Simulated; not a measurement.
# Sb2Te3, LDA with spin-orbit coupling: a self-consistent calculation at fixed positions

Program: an electronic-structure code (development build), plane waves with its own PAW datasets. The cell is strained, with displaced atoms. It was generated, and needn't be a real material.

## Input

Lengths are in Å, energies in eV and positions fractional. Keys for the starting density, mixing and convergence are left out.

```yaml
crystal:
  lattice:
    - [2.095679, 3.687402, -0.01243]
    - [-2.146844, 3.716942, -0.054704]
    - [0.117711, -2.560404, 9.887296]
  atoms:
    - { symbol: Sb, position: [0.422997, 0.404391, 0.199804] }
    - { symbol: Sb, position: [0.579788, 0.614347, 0.792346] }
    - { symbol: Te, position: [0.787581, 0.738157, 0.342821] }
    - { symbol: Te, position: [0.214496, 0.21482, 0.655228] }
    - { symbol: Te, position: [0.003085, 0.96331, 0.035744] }
kpoints:
  mp_grid: { grid: [5, 5, 2], shift: [0.5, 0.5, 0.5] }
magnetization:
  noncollinear: true
  spin_orbit: true
scf:
  occupations: { method: fermi_dirac, width: 0.0232 }
hamiltonian:
  pseudopotentials: { kind: paw_fr }
  xc: lda
basis:
  ecutwfc: 420
```

## Result

- Free energy: -33165.0829 eV per cell, -6633.0166 eV per atom (its zero depends on the PAW datasets)
- Energy extrapolated to zero smearing: -33165.0825 eV per cell
- Valence electrons: 78
- k-points at the start of the run: 25
- Spin: spinor wavefunctions, with every site's spin moment under 0.01 μB

Electrons near each atom are the smooth valence density's integral over a sphere (radii in Å: Sb 1.40, Te 1.40). The spheres may overlap, only waves up to 11 Å⁻¹ are summed, and the values aren't ionic charges.

| Atom | Electrons |
|---|---|
| Sb 1 | 13.20 |
| Sb 2 | 13.05 |
| Te 3 | 14.21 |
| Te 4 | 14.15 |
| Te 5 | 14.16 |

Long-wave Fourier components of the smooth valence density, as the integral over the cell of the density times exp(-iG·r), in electrons:

| h k l | d, Å | Re | Im |
|---|---|---|---|
| 0 0 1 | 9.862 | 6.03 | -3.32 |
| 0 0 2 | 4.931 | -18.0 | -6.57 |
| 1 1 -1 | 3.681 | 0.63 | 6.83 |
| 0 1 0 | 3.662 | -3.85 | 3.68 |
| 1 0 0 | 3.635 | -2.05 | -0.07 |
| 0 1 -1 | 3.614 | -1.66 | 1.50 |
| 1 1 0 | 3.575 | -1.78 | -1.19 |
| 1 0 -1 | 3.545 | -5.55 | 2.27 |
| 1 1 -2 | 3.334 | 5.07 | 9.86 |
| 1 0 1 | 3.290 | 10.3 | -2.67 |
| 0 0 3 | 3.287 | 13.2 | -7.03 |
| 0 1 1 | 3.276 | 10.4 | 3.03 |
| 0 1 -2 | 3.177 | 43.5 | 6.64 |
| 1 1 1 | 3.113 | 42.6 | 1.37 |

This state isn't known to be the ground state.
